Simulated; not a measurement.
# Na4O8Co2Ge2, r2SCAN: a self-consistent calculation at fixed positions

Program: an electronic-structure code (development build), plane waves with its own PAW datasets. The cell is a slab in vacuum. It was generated, and needn't be a real material.

## Input

Lengths are in Å, energies in eV and positions fractional. Keys for the starting density, mixing and convergence are left out.

```yaml
crystal:
  lattice:
    - [7.407236, 0.0, 0.0]
    - [0.010467, -5.508212, 0.0]
    - [0.0, 0.0, 17.169395]
  atoms:
    - { symbol: Na, position: [0.238174, 0.483992, 0.110991] }
    - { symbol: Na, position: [0.757408, 0.020012, 0.231397] }
    - { symbol: O, position: [0.225547, 0.953282, 0.123317] }
    - { symbol: O, position: [0.741166, 0.437582, 0.217939] }
    - { symbol: O, position: [0.556484, 0.413333, 0.067534] }
    - { symbol: O, position: [0.045034, 0.936875, 0.277508] }
    - { symbol: O, position: [0.946934, 0.365335, 0.063331] }
    - { symbol: O, position: [0.434457, 0.857451, 0.277691] }
    - { symbol: Na, position: [0.508319, 0.029431, 0.052276] }
    - { symbol: Na, position: [0.968371, 0.499977, 0.273666] }
    - { symbol: Co, position: [0.00628, 0.993089, 0.063851] }
    - { symbol: Co, position: [0.50025, 0.498565, 0.268259] }
    - { symbol: O, position: [0.776377, 0.83516, 0.095178] }
    - { symbol: O, position: [0.264528, 0.355173, 0.238618] }
    - { symbol: Ge, position: [0.236179, 0.018936, 0.227024] }
    - { symbol: Ge, position: [0.739563, 0.504332, 0.089425] }
kpoints:
  mp_grid: { grid: [3, 3, 1], shift: [0.0, 0.5, 0.0] }
magnetization:
  spin_polarized: false
scf:
  occupations: { method: fermi_dirac, width: 0.0209 }
  lower_state_search: "off"
hamiltonian:
  pseudopotentials: { kind: paw }
  xc: r2scan
basis:
  ecutwfc: 500
```

## Result

- Free energy: -29367.6205 eV per cell, -1835.4763 eV per atom (its zero depends on the PAW datasets)
- Energy extrapolated to zero smearing: -29367.5889 eV per cell
- Valence electrons: 146
- k-points at the start of the run: 5
- Spin: not polarised

Electrons near each atom are the smooth valence density's integral over a sphere (radii in Å: Na 1.40, O 0.95, Co 1.39, Ge 1.40). The spheres may overlap, only waves up to 11 Å⁻¹ are summed, and the values aren't ionic charges.

| Atom | Electrons |
|---|---|
| Na 1 | 8.29 |
| Na 2 | 8.29 |
| O 3 | 5.70 |
| O 4 | 5.61 |
| O 5 | 5.99 |
| O 6 | 5.71 |
| O 7 | 5.68 |
| O 8 | 5.57 |
| Na 9 | 8.34 |
| Na 10 | 8.50 |
| Co 11 | 16.38 |
| Co 12 | 16.28 |
| O 13 | 5.67 |
| O 14 | 5.66 |
| Ge 15 | 14.24 |
| Ge 16 | 15.16 |

Long-wave Fourier components of the smooth valence density, as its integral over the cell times exp(-iG·r), in electrons:

| h k l | d, Å | Re | Im |
|---|---|---|---|
| 0 0 1 | 17.169 | 61.7 | -106 |
| 0 0 2 | 8.585 | -31.7 | -55.7 |
| 1 0 0 | 7.407 | 2.59 | 1.47 |
| 1 0 1 | 6.801 | 4.23 | 11.2 |
| 1 0 -1 | 6.801 | 13.3 | 6.65 |
| 0 0 3 | 5.723 | 5.05 | -0.11 |
| 1 0 2 | 5.608 | 17.3 | 5.79 |
| 1 0 -2 | 5.608 | 5.08 | 23.3 |
| 0 1 0 | 5.508 | -0.46 | -4.49 |
| 0 1 1 | 5.245 | 3.94 | -0.60 |
| 0 1 -1 | 5.245 | 7.98 | -8.93 |
| 0 1 2 | 4.636 | 4.26 | -5.29 |
| 0 1 -2 | 4.636 | 12.7 | 2.88 |
| 1 0 3 | 4.529 | 13.6 | -9.21 |

This state isn't known to be the ground state.
